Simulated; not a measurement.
# Cl2Ti, HSE06: a self-consistent calculation at fixed positions

Program: an electronic-structure code (development build), plane waves with its own PAW datasets. The cell is a known structure type with other elements put in, at an estimated volume. It was generated, and needn't be a real material.

## Input

Lengths are in Å, energies in eV and positions fractional. Keys for the starting density, mixing and convergence are left out.

```yaml
crystal:
  lattice:
    - [3.331717, 0.0, 0.0]
    - [-1.665859, 0.961785, 6.363954]
    - [1.665859, -2.885354, 0.0]
  atoms:
    - { symbol: Cl, position: [0.421, 0.263, 0.421] }
    - { symbol: Ti, position: [0.0, 0.0, 0.0], spin: 1.0 }
    - { symbol: Cl, position: [0.246, 0.738, 0.246] }
kpoints:
  mp_grid: { grid: [6, 3, 6], shift: [0, 0, 0] }
magnetization:
  spin_polarized: true
scf:
  occupations: { method: fermi_dirac }
hamiltonian:
  pseudopotentials: { kind: paw }
  xc: hse06
basis:
  ecutwfc: 420
```

## Result

- Free energy: -4663.9100 eV per cell, -1554.6367 eV per atom (its zero depends on the PAW datasets)
- Energy extrapolated to zero smearing: -4663.9097 eV per cell
- Valence electrons: 26
- k-points at the start of the run: 34
- Spin: collinear
- Total spin moment of the cell: about 0.0 μB

Electrons near each atom are the smooth valence density's integral over a sphere (radii in Å: Cl 1.28, Ti 1.40). The spheres may overlap, only waves up to 11 Å⁻¹ are summed, and the values aren't ionic charges. The spin moments are the program's own, from other spheres that don't overlap.

| Atom | Electrons | Spin moment, μB |
|---|---|---|
| Cl 1 | 6.28 | 0.01 |
| Ti 2 | 10.74 | -0.05 |
| Cl 3 | 6.28 | 0.01 |

Long-wave Fourier components of the smooth valence density, as the integral over the cell of the density times exp(-iG·r), in electrons:

| h k l | d, Å | Re | Im |
|---|---|---|---|
| 0 1 0 | 6.364 | 9.46 | 0.00 |
| 0 2 0 | 3.182 | 0.11 | 0.05 |
| 1 0 0 | 2.853 | 4.18 | -4.77 |
| 0 0 1 | 2.853 | 4.18 | -4.77 |
| 1 -1 1 | 2.853 | 4.16 | 4.79 |
| 1 0 1 | 2.762 | 5.33 | 2.45 |
| 1 -1 0 | 2.762 | 5.35 | -2.43 |
| 0 1 -1 | 2.762 | 5.35 | 2.43 |
| 0 1 1 | 2.469 | 7.54 | 2.51 |
| 1 1 0 | 2.469 | 7.54 | 2.51 |
| 1 -2 1 | 2.469 | 7.52 | -2.47 |
| 0 2 -1 | 2.302 | 7.60 | -3.39 |
| 1 1 1 | 2.302 | 7.58 | -3.36 |
| 1 -2 0 | 2.302 | 7.60 | 3.39 |

This state isn't known to be the ground state.
